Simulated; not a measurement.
# Rb2KF6V, PBE: a self-consistent calculation at fixed positions

Program: an electronic-structure code (development build), plane waves with its own PAW datasets. The cell is strained, with displaced atoms. It was generated, and needn't be a real material.

## Input

Lengths are in Å, energies in eV and positions fractional. Keys for the starting density, mixing and convergence are left out.

```yaml
crystal:
  lattice:
    - [-0.113088, 4.514313, 4.578333]
    - [4.376181, -0.048796, 4.514042]
    - [4.321256, 4.395097, 0.006128]
  atoms:
    - { symbol: Rb, position: [0.251379, 0.220423, 0.287742] }
    - { symbol: Rb, position: [0.717849, 0.752466, 0.748092] }
    - { symbol: K, position: [0.530385, 0.436571, 0.466513] }
    - { symbol: F, position: [0.803756, 0.198914, 0.213156] }
    - { symbol: F, position: [0.193421, 0.765468, 0.250909] }
    - { symbol: F, position: [0.182361, 0.860128, 0.727963] }
    - { symbol: F, position: [0.790222, 0.220868, 0.776459] }
    - { symbol: F, position: [0.17437, 0.221533, 0.819702] }
    - { symbol: F, position: [0.749481, 0.773086, 0.265097] }
    - { symbol: V, position: [0.025296, 0.985734, 0.004227] }
kpoints:
  mp_grid: { grid: [4, 4, 4], shift: [0.5, 0.0, 0.0] }
magnetization:
  spin_polarized: false
scf:
  occupations: { method: fermi_dirac }
  lower_state_search: "off"
hamiltonian:
  pseudopotentials: { kind: paw }
  xc: pbe
basis:
  ecutwfc: 420
```

## Result

- Free energy: -15844.8640 eV per cell, -1584.4864 eV per atom (its zero depends on the PAW datasets)
- Energy extrapolated to zero smearing: -15844.6760 eV per cell
- Valence electrons: 82
- k-points at the start of the run: 32
- Spin: not polarised

Electrons near each atom are the smooth valence density's integral over a sphere (radii in Å: Rb 1.40, K 1.40, F 0.96, V 1.40). The spheres may overlap, only waves up to 11 Å⁻¹ are summed, and the values aren't ionic charges.

| Atom | Electrons |
|---|---|
| Rb 1 | 7.46 |
| Rb 2 | 7.45 |
| K 3 | 7.97 |
| F 4 | 6.77 |
| F 5 | 6.73 |
| F 6 | 6.75 |
| F 7 | 6.70 |
| F 8 | 6.77 |
| F 9 | 6.68 |
| V 10 | 13.51 |

Long-wave Fourier components of the smooth valence density, as its integral over the cell times exp(-iG·r), in electrons:

| h k l | d, Å | Re | Im |
|---|---|---|---|
| 1 0 0 | 5.282 | 14.1 | 0.82 |
| 0 1 0 | 5.183 | 15.7 | -2.72 |
| 1 1 1 | 5.104 | 14.2 | -3.49 |
| 0 0 1 | 5.096 | 5.89 | -2.17 |
| 1 1 0 | 4.542 | 18.5 | -5.16 |
| 1 0 1 | 4.476 | 17.5 | 1.27 |
| 0 1 1 | 4.403 | 17.8 | 1.01 |
| 2 1 1 | 3.213 | 13.6 | -1.44 |
| 1 -1 0 | 3.200 | 15.4 | -4.19 |
| 1 0 -1 | 3.181 | 13.7 | -3.44 |
| 0 1 -1 | 3.164 | 10.4 | -4.44 |
| 1 2 1 | 3.142 | 12.9 | 6.92 |
| 1 1 2 | 3.081 | 10.4 | -3.06 |
| 2 1 0 | 2.759 | 5.52 | -4.18 |

This state isn't known to be the ground state.
